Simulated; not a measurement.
# Rb4Mg4Te4, r2SCAN: a self-consistent calculation at fixed positions

Program: an electronic-structure code (development build), plane waves with its own PAW datasets. The cell is a known structure type with other elements put in, then strained and with its atoms displaced. It was generated, and needn't be a real material.

## Input

Lengths are in Å, energies in eV and positions fractional. Keys for the starting density, mixing and convergence are left out.

```yaml
crystal:
  lattice:
    - [6.650324, 0.035957, -0.022332]
    - [0.024336, 4.434853, 0.017456]
    - [-0.046193, 0.053352, 13.709313]
  atoms:
    - { symbol: Rb, position: [0.386837, 0.247743, 0.658042] }
    - { symbol: Rb, position: [0.119515, 0.778483, 0.15397] }
    - { symbol: Rb, position: [0.879712, 0.229557, 0.847346] }
    - { symbol: Rb, position: [0.62158, 0.76095, 0.34782] }
    - { symbol: Mg, position: [0.928884, 0.267227, 0.535048] }
    - { symbol: Mg, position: [0.566021, 0.759593, 0.03213] }
    - { symbol: Mg, position: [0.427075, 0.251892, 0.960012] }
    - { symbol: Mg, position: [0.087632, 0.744501, 0.46639] }
    - { symbol: Te, position: [0.16928, 0.263349, 0.375091] }
    - { symbol: Te, position: [0.345198, 0.742666, 0.877327] }
    - { symbol: Te, position: [0.667665, 0.244937, 0.122851] }
    - { symbol: Te, position: [0.815179, 0.749126, 0.619342] }
kpoints:
  mp_grid: { grid: [3, 4, 2], shift: [0.5, 0.0, 0.0] }
magnetization:
  spin_polarized: false
scf:
  occupations: { method: gaussian, width: 0.0343 }
  lower_state_search: "off"
hamiltonian:
  pseudopotentials: { kind: paw }
  xc: r2scan
basis:
  ecutwfc: 500
```

## Result

- Free energy: -48800.0118 eV per cell, -4066.6677 eV per atom (its zero depends on the PAW datasets)
- Energy extrapolated to zero smearing: -48800.0069 eV per cell
- Valence electrons: 140
- k-points at the start of the run: 14
- Spin: not polarised

Electrons near each atom are the smooth valence density's integral over a sphere (radii in Å: Rb 1.40, Mg 1.40, Te 1.40). The spheres may overlap, only waves up to 11 Å⁻¹ are summed, and the values aren't ionic charges.

| Atom | Electrons |
|---|---|
| Rb 1 | 7.48 |
| Rb 2 | 7.47 |
| Rb 3 | 7.47 |
| Rb 4 | 7.47 |
| Mg 5 | 9.21 |
| Mg 6 | 9.28 |
| Mg 7 | 9.31 |
| Mg 8 | 9.21 |
| Te 9 | 14.28 |
| Te 10 | 14.33 |
| Te 11 | 14.26 |
| Te 12 | 14.26 |

Long-wave Fourier components of the smooth valence density, as its integral over the cell times exp(-iG·r), in electrons:

| h k l | d, Å | Re | Im |
|---|---|---|---|
| 0 0 1 | 13.709 | 0.01 | 0.30 |
| 0 0 2 | 6.854 | 24.2 | 0.84 |
| 1 0 0 | 6.650 | -3.17 | 0.28 |
| 1 0 -1 | 5.999 | -37.2 | 2.22 |
| 1 0 1 | 5.967 | -39.2 | -2.24 |
| 1 0 -2 | 4.789 | -34.9 | 0.71 |
| 1 0 2 | 4.757 | 34.7 | -0.41 |
| 0 0 3 | 4.570 | -0.51 | 1.63 |
| 0 1 0 | 4.435 | 0.27 | 0.01 |
| 0 1 1 | 4.229 | -4.51 | -1.34 |
| 0 1 -1 | 4.210 | 10.3 | 0.14 |
| 1 0 -3 | 3.778 | -20.6 | 0.85 |
| 1 0 3 | 3.754 | -23.4 | -0.81 |
| 0 1 2 | 3.737 | -1.06 | -0.14 |

This state isn't known to be the ground state.
